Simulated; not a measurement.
# S2ErRb, r2SCAN: a self-consistent calculation at fixed positions

Program: an electronic-structure code (development build), plane waves with its own PAW datasets. The cell is a known structure type with other elements put in, at an estimated volume. It was generated, and needn't be a real material.

## Input

Lengths are in Å, energies in eV and positions fractional. Keys for the starting density, mixing and convergence are left out.

```yaml
crystal:
  lattice:
    - [4.12976968, 0.0, 0.0]
    - [-2.06488535, 3.57648631, 0.0]
    - [-2.06488535, 1.19216177, 7.67782509]
  atoms:
    - { symbol: S, position: [0.23314, 0.76686, 0.69942] }
    - { symbol: S, position: [0.76686, 0.23314, 0.30058] }
    - { symbol: Er, position: [0.5, 0.5, 0.5] }
    - { symbol: Rb, position: [0.0, 0.0, 0.0] }
kpoints:
  mp_grid: { grid: [5, 5, 3], shift: [0.5, 0.5, 0.0] }
magnetization:
  spin_polarized: false
scf:
  occupations: { method: fermi_dirac }
  lower_state_search: standard
hamiltonian:
  pseudopotentials: { kind: paw }
  xc: r2scan
basis:
  ecutwfc: 500
```

## Result

- Free energy: -17193.9889 eV per cell, -4298.4972 eV per atom (its zero depends on the PAW datasets)
- Energy extrapolated to zero smearing: -17193.8014 eV per cell
- Valence electrons: 43
- k-points at the start of the run: 24
- Spin: not polarised

Electrons near each atom are the smooth valence density's integral over a sphere (radii in Å: S 1.32, Er 1.40, Rb 1.40). The spheres may overlap, only waves up to 11 Å⁻¹ are summed, and the values aren't ionic charges.

| Atom | Electrons |
|---|---|
| S 1 | 5.33 |
| S 2 | 5.33 |
| Er 3 | 19.78 |
| Rb 4 | 7.48 |

Long-wave Fourier components of the smooth valence density, as its integral over the cell times exp(-iG·r), in electrons:

| h k l | d, Å | Re | Im |
|---|---|---|---|
| 0 0 1 | 7.678 | -15.9 | 0.00 |
| 0 0 2 | 3.839 | 15.8 | 0.00 |
| 0 1 0 | 3.534 | -10.1 | 0.00 |
| 1 0 0 | 3.534 | -10.1 | 0.00 |
| 1 -1 -1 | 3.534 | -10.1 | 0.00 |
| 1 0 -1 | 3.416 | 14.0 | 0.00 |
| 0 1 1 | 3.416 | 14.0 | 0.00 |
| 1 -1 0 | 3.416 | 14.0 | 0.00 |
| 1 0 1 | 3.038 | 23.8 | 0.00 |
| 1 -1 -2 | 3.038 | 23.8 | 0.00 |
| 0 1 -1 | 3.038 | 23.8 | 0.00 |
| 0 1 2 | 2.825 | -7.64 | 0.00 |
| 1 0 -2 | 2.825 | -7.64 | 0.00 |
| 1 -1 1 | 2.825 | -7.65 | 0.00 |

This state isn't known to be the ground state.
